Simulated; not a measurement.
# OsHf, a composed functional: a self-consistent calculation at fixed positions

Program: an electronic-structure code (development build), plane waves with its own PAW datasets. The cell matches entry 1523505 of the Crystallography Open Database, at 1.034 times its volume per atom.

## Input

Lengths are in Å, energies in eV and positions fractional. Keys for the starting density, mixing and convergence are left out.

```yaml
crystal:
  lattice:
    - [3.275713, 0.0, 0.0]
    - [0.0, 3.275713, 0.0]
    - [0.0, 0.0, 3.275713]
  atoms:
    - { symbol: Os, position: [0.5, 0.5, 0.5] }
    - { symbol: Hf, position: [0.0, 0.0, 0.0] }
kpoints:
  mp_grid: { grid: [6, 6, 6], shift: [0.5, 0.5, 0.5] }
magnetization:
  spin_polarized: false
scf:
  occupations: { method: fermi_dirac, width: 0.1166 }
  lower_state_search: "off"
hamiltonian:
  pseudopotentials: { kind: paw }
  xc:
    exchange: { pbe: { weight: 1.0, kappa: 1.02, mu: 0.2196 } }
    correlation: lda
basis:
  ecutwfc: 420
```

## Result

- Free energy: -27290.4043 eV per cell, -13645.2021 eV per atom (its zero depends on the PAW datasets)
- Energy extrapolated to zero smearing: -27290.3979 eV per cell
- Valence electrons: 42
- k-points at the start of the run: 10
- Spin: not polarised

Electrons near each atom are the smooth valence density's integral over a sphere (radii in Å: Os 1.40, Hf 1.40). The spheres may overlap, only waves up to 11 Å⁻¹ are summed, and the values aren't ionic charges.

| Atom | Electrons |
|---|---|
| Os 1 | 14.96 |
| Hf 2 | 24.15 |

Long-wave Fourier components of the smooth valence density, as its integral over the cell times exp(-iG·r), in electrons:

| h k l | d, Å | Re | Im |
|---|---|---|---|
| 0 0 1 | 3.276 | 8.43 | 0.00 |
| 0 1 0 | 3.276 | 8.43 | 0.00 |
| 1 0 0 | 3.276 | 8.43 | 0.00 |
| 0 1 1 | 2.316 | 20.7 | 0.00 |
| 0 1 -1 | 2.316 | 20.7 | 0.00 |
| 1 0 1 | 2.316 | 20.7 | 0.00 |
| 1 0 -1 | 2.316 | 20.7 | 0.00 |
| 1 1 0 | 2.316 | 20.7 | 0.00 |
| 1 -1 0 | 2.316 | 20.7 | 0.00 |
| 1 1 1 | 1.891 | 6.84 | 0.00 |
| 1 1 -1 | 1.891 | 6.84 | 0.00 |
| 1 -1 1 | 1.891 | 6.84 | 0.00 |
| 1 -1 -1 | 1.891 | 6.84 | 0.00 |
| 0 0 2 | 1.638 | 12.4 | 0.00 |

This state isn't known to be the ground state.
